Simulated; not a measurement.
# Ga3Mg3La3, a composed functional: a self-consistent calculation at fixed positions

Program: an electronic-structure code (development build), plane waves with its own PAW datasets. The cell is strained, with displaced atoms. It was generated, and needn't be a real material.

## Input

Lengths are in Å, energies in eV and positions fractional. Keys for the starting density, mixing and convergence are left out.

```yaml
crystal:
  lattice:
    - [7.771781, -0.000783, 0.025686]
    - [-3.886569, 6.640828, -0.015283]
    - [0.015529, -0.001704, 4.543243]
  atoms:
    - { symbol: Ga, position: [0.330551, 0.660611, 0.487866] }
    - { symbol: Ga, position: [0.667419, 0.33446, 0.512312] }
    - { symbol: Ga, position: [0.004393, 0.006665, 0.997397] }
    - { symbol: Mg, position: [0.241195, 0.99258, 0.49763] }
    - { symbol: Mg, position: [0.762363, 0.751304, 0.495421] }
    - { symbol: Mg, position: [0.00264, 0.2471, 0.504968] }
    - { symbol: La, position: [0.58347, 0.998392, 0.990534] }
    - { symbol: La, position: [0.424389, 0.423162, 0.995242] }
    - { symbol: La, position: [0.9987, 0.578242, 0.995779] }
kpoints:
  mp_grid: { grid: [2, 2, 2], shift: [0, 0, 0] }
magnetization:
  spin_polarized: false
scf:
  occupations: { method: fermi_dirac, width: 0.0254 }
hamiltonian:
  pseudopotentials: { kind: paw }
  xc:
    exchange: pbe
    correlation: pbe
    exx: { coeff: 0.474, omega: 0.31 }
basis:
  ecutwfc: 420
```

## Result

The hybrid ran on the mesh above. Its free energy and density were then corrected to a 3×3×4 mesh, by adding the change that a PBE run showed between the two meshes.

- Free energy: -35905.8030 eV per cell, -3989.5337 eV per atom (its zero depends on the PAW datasets)
- Valence electrons: 102
- k-points at the start of the run: 8
- Spin: not polarised

Electrons near each atom are the smooth valence density's integral over a sphere (radii in Å: Ga 1.40, Mg 1.40, La 1.40). The spheres may overlap, only waves up to 11 Å⁻¹ are summed, and the values aren't ionic charges.

| Atom | Electrons |
|---|---|
| Ga 1 | 12.03 |
| Ga 2 | 12.04 |
| Ga 3 | 11.97 |
| Mg 4 | 8.89 |
| Mg 5 | 8.90 |
| Mg 6 | 8.90 |
| La 7 | 8.10 |
| La 8 | 8.13 |
| La 9 | 8.12 |

Long-wave Fourier components of the smooth valence density, as its integral over the cell times exp(-iG·r), in electrons:

| h k l | d, Å | Re | Im |
|---|---|---|---|
| 1 -1 0 | 6.708 | 3.23 | -0.16 |
| 1 0 0 | 6.707 | 3.92 | -0.13 |
| 0 1 0 | 6.640 | 2.12 | -0.11 |
| 0 0 1 | 4.543 | -15.8 | 0.88 |
| 2 -1 0 | 3.886 | 17.8 | 4.71 |
| 1 -2 0 | 3.847 | 15.9 | -4.96 |
| 1 1 0 | 3.846 | 17.5 | -5.30 |
| 1 -1 1 | 3.772 | 9.01 | 0.40 |
| 1 0 1 | 3.771 | 5.93 | 0.28 |
| 1 0 -1 | 3.752 | 8.64 | 0.10 |
| 1 -1 -1 | 3.751 | 7.17 | 1.03 |
| 0 1 -1 | 3.751 | 6.75 | -0.65 |
| 0 1 1 | 3.748 | 10.4 | -0.41 |
| 2 -2 0 | 3.354 | 1.44 | -0.42 |

This state isn't known to be the ground state.
